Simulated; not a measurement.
# Ca4Au4Pb2, r2SCAN: a self-consistent calculation at fixed positions

Program: an electronic-structure code (development build), plane waves with its own PAW datasets. The cell is a crystal's, with a point defect. It was generated, and needn't be a real material.

## Input

Lengths are in Å, energies in eV and positions fractional. Keys for the starting density, mixing and convergence are left out.

```yaml
crystal:
  lattice:
    - [8.064409, -0.001438, -0.030147]
    - [-0.001438, 8.025456, -0.054548]
    - [-0.014347, -0.02596, 3.845527]
  atoms:
    - { symbol: Ca, position: [0.187209, 0.667313, 0.479574] }
    - { symbol: Ca, position: [0.307753, 0.175568, 0.480273] }
    - { symbol: Ca, position: [0.819849, 0.353216, 0.516354] }
    - { symbol: Au, position: [0.673427, 0.844465, 0.481648] }
    - { symbol: Au, position: [0.622193, 0.124419, 0.016089] }
    - { symbol: Au, position: [0.879466, 0.631821, 0.941834] }
    - { symbol: Au, position: [0.410508, 0.885219, 0.021796] }
    - { symbol: Ca, position: [0.127265, 0.381729, 0.02458] }
    - { symbol: Pb, position: [0.000999, 0.990773, 0.022188] }
    - { symbol: Pb, position: [0.512353, 0.514948, 0.013427] }
kpoints:
  mp_grid: { grid: [3, 3, 5], shift: [0.5, 0.0, 0.5] }
magnetization:
  spin_polarized: false
scf:
  occupations: { method: cold, width: 0.2707 }
  lower_state_search: "off"
hamiltonian:
  pseudopotentials: { kind: paw }
  xc: r2scan
basis:
  ecutwfc: 500
```

## Result

- Free energy: -83784.6118 eV per cell, -8378.4612 eV per atom (its zero depends on the PAW datasets)
- Energy extrapolated to zero smearing: -83784.6132 eV per cell
- Valence electrons: 144
- k-points at the start of the run: 23
- Spin: not polarised

Electrons near each atom are the smooth valence density's integral over a sphere (radii in Å: Ca 1.40, Au 1.40, Pb 1.40). The spheres may overlap, only waves up to 11 Å⁻¹ are summed, and the values aren't ionic charges.

| Atom | Electrons |
|---|---|
| Ca 1 | 8.46 |
| Ca 2 | 8.48 |
| Ca 3 | 8.49 |
| Au 4 | 17.73 |
| Au 5 | 17.89 |
| Au 6 | 17.89 |
| Au 7 | 17.92 |
| Ca 8 | 8.70 |
| Pb 9 | 12.00 |
| Pb 10 | 12.02 |

Long-wave Fourier components of the smooth valence density, as its integral over the cell times exp(-iG·r), in electrons:

| h k l | d, Å | Re | Im |
|---|---|---|---|
| 1 0 0 | 8.064 | -12.6 | 16.7 |
| 0 1 0 | 8.025 | 11.4 | 15.4 |
| 1 -1 0 | 5.690 | -12.6 | 1.27 |
| 1 1 0 | 5.687 | -22.5 | 1.17 |
| 2 0 0 | 4.032 | 3.99 | -2.35 |
| 0 2 0 | 4.013 | 5.66 | 0.22 |
| 0 0 1 | 3.845 | 32.3 | -4.02 |
| 2 -1 0 | 3.603 | 13.6 | -11.3 |
| 2 1 0 | 3.602 | -8.35 | -5.90 |
| 1 -2 0 | 3.593 | -4.04 | 6.82 |
| 1 2 0 | 3.592 | 3.89 | -8.76 |
| 0 1 -1 | 3.486 | 4.88 | 6.31 |
| 1 0 -1 | 3.481 | 0.58 | -4.75 |
| 1 0 1 | 3.461 | -8.60 | 6.75 |

This state isn't known to be the ground state.
